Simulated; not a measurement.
# NdRe3, r2SCAN: a self-consistent calculation at fixed positions

Program: an electronic-structure code (development build), plane waves with its own PAW datasets. The cell is a known structure type with other elements put in, then strained and with its atoms displaced. It was generated, and needn't be a real material.

## Input

Lengths are in Å, energies in eV and positions fractional. Keys for the starting density, mixing and convergence are left out.

```yaml
crystal:
  lattice:
    - [3.988894, 0.028519, -0.014984]
    - [0.028519, 3.978631, 0.093667]
    - [-0.014984, 0.093667, 3.966739]
  atoms:
    - { symbol: Nd, position: [0.991871, 0.030931, 0.982167] }
    - { symbol: Re, position: [0.010186, 0.491148, 0.442186] }
    - { symbol: Re, position: [0.466186, 0.005198, 0.479432] }
    - { symbol: Re, position: [0.522982, 0.527003, 0.001968] }
kpoints:
  mp_grid: { grid: [5, 5, 5], shift: [0.5, 0.5, 0.0] }
magnetization:
  spin_polarized: false
scf:
  occupations: { method: gaussian, width: 0.0121 }
  lower_state_search: "off"
hamiltonian:
  pseudopotentials: { kind: paw }
  xc: r2scan
basis:
  ecutwfc: 500
```

## Result

- Free energy: -39982.5389 eV per cell, -9995.6347 eV per atom (its zero depends on the PAW datasets)
- Energy extrapolated to zero smearing: -39982.5386 eV per cell
- Valence electrons: 59
- k-points at the start of the run: 63
- Spin: not polarised

Electrons near each atom are the smooth valence density's integral over a sphere (radii in Å: Nd 1.40, Re 1.40). The spheres may overlap, only waves up to 11 Å⁻¹ are summed, and the values aren't ionic charges.

| Atom | Electrons |
|---|---|
| Nd 1 | 12.40 |
| Re 2 | 14.04 |
| Re 3 | 13.98 |
| Re 4 | 14.00 |

Long-wave Fourier components of the smooth valence density, as its integral over the cell times exp(-iG·r), in electrons:

| h k l | d, Å | Re | Im |
|---|---|---|---|
| 1 0 0 | 3.989 | -1.29 | -0.94 |
| 0 1 0 | 3.975 | -1.61 | -0.88 |
| 0 0 1 | 3.963 | -0.89 | -4.27 |
| 0 1 1 | 2.875 | -2.25 | 3.42 |
| 1 1 0 | 2.836 | -2.04 | -4.64 |
| 1 0 -1 | 2.823 | -0.98 | 4.55 |
| 1 0 1 | 2.800 | -1.82 | 2.51 |
| 1 -1 0 | 2.795 | -1.61 | 0.70 |
| 0 1 -1 | 2.743 | -2.14 | -1.66 |
| 1 1 1 | 2.338 | 21.2 | 1.83 |
| 1 -1 -1 | 2.327 | 21.3 | -1.26 |
| 1 1 -1 | 2.277 | 20.4 | -4.51 |
| 1 -1 1 | 2.244 | 19.8 | 4.83 |
| 2 0 0 | 1.994 | 15.8 | 0.28 |

This state isn't known to be the ground state.
